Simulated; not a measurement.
# Cs2Zr2Cu2Se6, LDA: a self-consistent calculation at fixed positions

Program: an electronic-structure code (development build), plane waves with its own PAW datasets. The cell is strained, with displaced atoms. It was generated, and needn't be a real material.

## Input

Lengths are in Å, energies in eV and positions fractional. Keys for the starting density, mixing and convergence are left out.

```yaml
crystal:
  lattice:
    - [3.924117, 0.027004, -0.019345]
    - [1.907258, -7.991967, 0.007693]
    - [0.050629, 0.022396, -10.04812]
  atoms:
    - { symbol: Cs, position: [0.729365, 0.522191, 0.748722] }
    - { symbol: Cs, position: [0.255222, 0.489622, 0.254169] }
    - { symbol: Zr, position: [0.995336, 0.994985, 0.00266] }
    - { symbol: Zr, position: [0.993576, 0.003359, 0.500115] }
    - { symbol: Cu, position: [0.475182, 0.06946, 0.756145] }
    - { symbol: Cu, position: [0.527041, 0.93681, 0.248723] }
    - { symbol: Se, position: [0.384753, 0.233096, 0.949979] }
    - { symbol: Se, position: [0.618702, 0.77148, 0.447832] }
    - { symbol: Se, position: [0.603244, 0.769663, 0.049655] }
    - { symbol: Se, position: [0.380089, 0.229288, 0.54487] }
    - { symbol: Se, position: [0.067745, 0.881428, 0.751105] }
    - { symbol: Se, position: [0.949307, 0.114949, 0.251946] }
kpoints:
  mp_grid: { grid: [5, 3, 2], shift: [0.5, 0.5, 0.5] }
magnetization:
  spin_polarized: false
scf:
  occupations: { method: fermi_dirac }
  lower_state_search: "off"
hamiltonian:
  pseudopotentials: { kind: paw }
  xc: lda
basis:
  ecutwfc: 420
```

## Result

- Free energy: -64589.6220 eV per cell, -5382.4685 eV per atom (its zero depends on the PAW datasets)
- Energy extrapolated to zero smearing: -64589.6188 eV per cell
- Valence electrons: 176
- k-points at the start of the run: 15
- Spin: not polarised

Electrons near each atom are the smooth valence density's integral over a sphere (radii in Å: Cs 1.40, Zr 1.40, Cu 1.40, Se 1.40). The spheres may overlap, only waves up to 11 Å⁻¹ are summed, and the values aren't ionic charges.

| Atom | Electrons |
|---|---|
| Cs 1 | 6.69 |
| Cs 2 | 6.68 |
| Zr 3 | 9.95 |
| Zr 4 | 9.96 |
| Cu 5 | 18.68 |
| Cu 6 | 18.74 |
| Se 7 | 15.08 |
| Se 8 | 15.10 |
| Se 9 | 15.12 |
| Se 10 | 15.10 |
| Se 11 | 15.20 |
| Se 12 | 15.23 |

Long-wave Fourier components of the smooth valence density, as its integral over the cell times exp(-iG·r), in electrons:

| h k l | d, Å | Re | Im |
|---|---|---|---|
| 0 0 1 | 10.048 | 0.44 | -0.82 |
| 0 1 0 | 8.005 | 69.4 | 0.22 |
| 0 1 -1 | 6.274 | -10.7 | 1.43 |
| 0 1 1 | 6.248 | 11.5 | -0.16 |
| 0 0 2 | 5.024 | -10.6 | 2.58 |
| 0 1 -2 | 4.263 | -19.4 | -1.48 |
| 0 1 2 | 4.247 | -17.1 | 0.25 |
| 0 2 0 | 4.002 | -0.81 | -0.76 |
| 1 0 0 | 3.823 | -31.8 | -1.33 |
| 1 1 0 | 3.799 | -30.2 | -0.11 |
| 0 2 -1 | 3.724 | -4.05 | 2.24 |
| 0 2 1 | 3.713 | 4.40 | -0.33 |
| 1 0 1 | 3.586 | 13.8 | -1.09 |
| 1 1 1 | 3.563 | -17.5 | 0.67 |

This state isn't known to be the ground state.
